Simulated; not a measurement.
# Yb8Tl4, PBE: a self-consistent calculation at fixed positions

Program: an electronic-structure code (development build), plane waves with its own PAW datasets. The cell matches entry 1523406 of the Crystallography Open Database, at 1.041 times its volume per atom.

## Input

Lengths are in Å, energies in eV and positions fractional. Keys for the starting density, mixing and convergence are left out.

```yaml
crystal:
  lattice:
    - [7.313671, 0.0, 0.0]
    - [0.0, 5.340591, 0.0]
    - [0.0, 0.0, 9.952552]
  atoms:
    - { symbol: Yb, position: [0.1693, 0.25, 0.0672] }
    - { symbol: Yb, position: [0.3307, 0.75, 0.5672] }
    - { symbol: Yb, position: [0.6693, 0.25, 0.4328] }
    - { symbol: Yb, position: [0.8307, 0.75, 0.9328] }
    - { symbol: Yb, position: [0.0318, 0.25, 0.6991] }
    - { symbol: Yb, position: [0.4682, 0.75, 0.1991] }
    - { symbol: Yb, position: [0.5318, 0.25, 0.8009] }
    - { symbol: Yb, position: [0.9682, 0.75, 0.3009] }
    - { symbol: Tl, position: [0.2271, 0.25, 0.3888] }
    - { symbol: Tl, position: [0.2729, 0.75, 0.8888] }
    - { symbol: Tl, position: [0.7271, 0.25, 0.1112] }
    - { symbol: Tl, position: [0.7729, 0.75, 0.6112] }
kpoints:
  mp_grid: { grid: [3, 4, 2], shift: [0.5, 0.5, 0.5] }
magnetization:
  spin_polarized: false
scf:
  occupations: { method: fermi_dirac }
  lower_state_search: "off"
hamiltonian:
  pseudopotentials: { kind: paw }
  xc: pbe
basis:
  ecutwfc: 420
```

## Result

- Free energy: -156140.8896 eV per cell, -13011.7408 eV per atom (its zero depends on the PAW datasets)
- Energy extrapolated to zero smearing: -156140.4741 eV per cell
- Valence electrons: 244
- k-points at the start of the run: 4
- Spin: not polarised

Electrons near each atom are the smooth valence density's integral over a sphere (radii in Å: Yb 1.40, Tl 1.40). The spheres may overlap, only waves up to 11 Å⁻¹ are summed, and the values aren't ionic charges.

| Atom | Electrons |
|---|---|
| Yb 1 | 21.98 |
| Yb 2 | 21.98 |
| Yb 3 | 21.98 |
| Yb 4 | 21.98 |
| Yb 5 | 21.95 |
| Yb 6 | 21.95 |
| Yb 7 | 21.95 |
| Yb 8 | 21.95 |
| Tl 9 | 11.37 |
| Tl 10 | 11.37 |
| Tl 11 | 11.37 |
| Tl 12 | 11.37 |

Long-wave Fourier components of the smooth valence density, as its integral over the cell times exp(-iG·r), in electrons:

| h k l | d, Å | Re | Im |
|---|---|---|---|
| 1 0 1 | 5.894 | 6.69 | 0.00 |
| 1 0 -1 | 5.894 | 6.69 | 0.00 |
| 0 0 2 | 4.976 | -4.20 | 0.00 |
| 0 1 1 | 4.706 | 17.7 | 0.00 |
| 0 1 -1 | 4.706 | -17.7 | 0.00 |
| 1 0 2 | 4.114 | -23.2 | 0.00 |
| 1 0 -2 | 4.114 | 23.2 | 0.00 |
| 1 1 1 | 3.957 | -28.3 | 0.00 |
| 1 1 -1 | 3.957 | -28.3 | 0.00 |
| 1 -1 1 | 3.957 | 28.3 | 0.00 |
| 1 -1 -1 | 3.957 | 28.3 | 0.00 |
| 2 0 0 | 3.657 | -3.64 | 0.00 |
| 2 0 1 | 3.433 | -4.32 | 0.00 |
| 2 0 -1 | 3.433 | 4.32 | 0.00 |

This state isn't known to be the ground state.
